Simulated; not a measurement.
# Cu4S8Sm4, a composed functional: a self-consistent calculation at fixed positions

Program: an electronic-structure code (development build), plane waves with its own PAW datasets. The cell matches entry 7222566 of the Crystallography Open Database, at 1.031 times its volume per atom.

## Input

Lengths are in Å, energies in eV and positions fractional. Keys for the starting density, mixing and convergence are left out.

```yaml
crystal:
  lattice:
    - [6.53796299, 0.0, 0.0]
    - [0.0, 7.18050644, 0.0]
    - [-1.00096775, 0.0, 6.77605054]
  atoms:
    - { symbol: Cu, position: [0.41213, 0.15632, 0.43792] }
    - { symbol: Cu, position: [0.58787, 0.65632, 0.06208] }
    - { symbol: Cu, position: [0.58787, 0.84368, 0.56208] }
    - { symbol: Cu, position: [0.41213, 0.34368, 0.93792] }
    - { symbol: S, position: [0.41032, 0.6154, 0.7179] }
    - { symbol: S, position: [0.58968, 0.1154, 0.7821] }
    - { symbol: S, position: [0.58968, 0.3846, 0.2821] }
    - { symbol: S, position: [0.41032, 0.8846, 0.2179] }
    - { symbol: S, position: [0.078, 0.22796, 0.5] }
    - { symbol: S, position: [0.922, 0.72796, 0.0] }
    - { symbol: S, position: [0.922, 0.77204, 0.5] }
    - { symbol: S, position: [0.078, 0.27204, 0.0] }
    - { symbol: Sm, position: [0.80692, 0.05128, 0.19726] }
    - { symbol: Sm, position: [0.19308, 0.55128, 0.30274] }
    - { symbol: Sm, position: [0.19308, 0.94872, 0.80274] }
    - { symbol: Sm, position: [0.80692, 0.44872, 0.69726] }
kpoints:
  mp_grid: { grid: [3, 3, 3], shift: [0.0, 0.0, 0.5] }
magnetization:
  spin_polarized: false
scf:
  occupations: { method: gaussian, width: 0.2199 }
  lower_state_search: "off"
hamiltonian:
  pseudopotentials: { kind: paw }
  xc: { exchange: { rpbe: 0.46, b88: 0.54 }, correlation: lyp }
basis:
  ecutwfc: 420
```

## Result

- Free energy: -66816.0320 eV per cell, -4176.0020 eV per atom (its zero depends on the PAW datasets)
- Energy extrapolated to zero smearing: -66815.4693 eV per cell
- Valence electrons: 188
- k-points at the start of the run: 10
- Spin: not polarised

Electrons near each atom are the smooth valence density's integral over a sphere (radii in Å: Cu 1.40, S 1.32, Sm 1.40). The spheres may overlap, only waves up to 11 Å⁻¹ are summed, and the values aren't ionic charges.

| Atom | Electrons |
|---|---|
| Cu 1 | 18.59 |
| Cu 2 | 18.59 |
| Cu 3 | 18.59 |
| Cu 4 | 18.59 |
| S 5 | 5.45 |
| S 6 | 5.45 |
| S 7 | 5.45 |
| S 8 | 5.45 |
| S 9 | 5.46 |
| S 10 | 5.46 |
| S 11 | 5.46 |
| S 12 | 5.46 |
| Sm 13 | 13.64 |
| Sm 14 | 13.64 |
| Sm 15 | 13.64 |
| Sm 16 | 13.64 |

Long-wave Fourier components of the smooth valence density, as its integral over the cell times exp(-iG·r), in electrons:

| h k l | d, Å | Re | Im |
|---|---|---|---|
| 1 0 0 | 6.468 | -40.7 | 0.00 |
| 0 1 1 | 4.928 | -19.6 | 0.00 |
| 0 1 -1 | 4.928 | -19.6 | 0.00 |
| 1 1 0 | 4.806 | -17.3 | 0.00 |
| 1 -1 0 | 4.806 | 17.3 | 0.00 |
| 1 1 -1 | 4.138 | 5.46 | 0.00 |
| 1 -1 -1 | 4.138 | 5.46 | 0.00 |
| 1 1 1 | 3.733 | 50.7 | 0.00 |
| 1 -1 1 | 3.733 | 50.7 | 0.00 |
| 0 2 0 | 3.590 | -3.59 | 0.00 |
| 0 0 2 | 3.388 | 14.2 | 0.00 |
| 2 0 0 | 3.234 | 11.1 | 0.00 |
| 1 0 -2 | 3.200 | -67.2 | 0.00 |
| 0 2 1 | 3.172 | -30.3 | 0.00 |

This state isn't known to be the ground state.
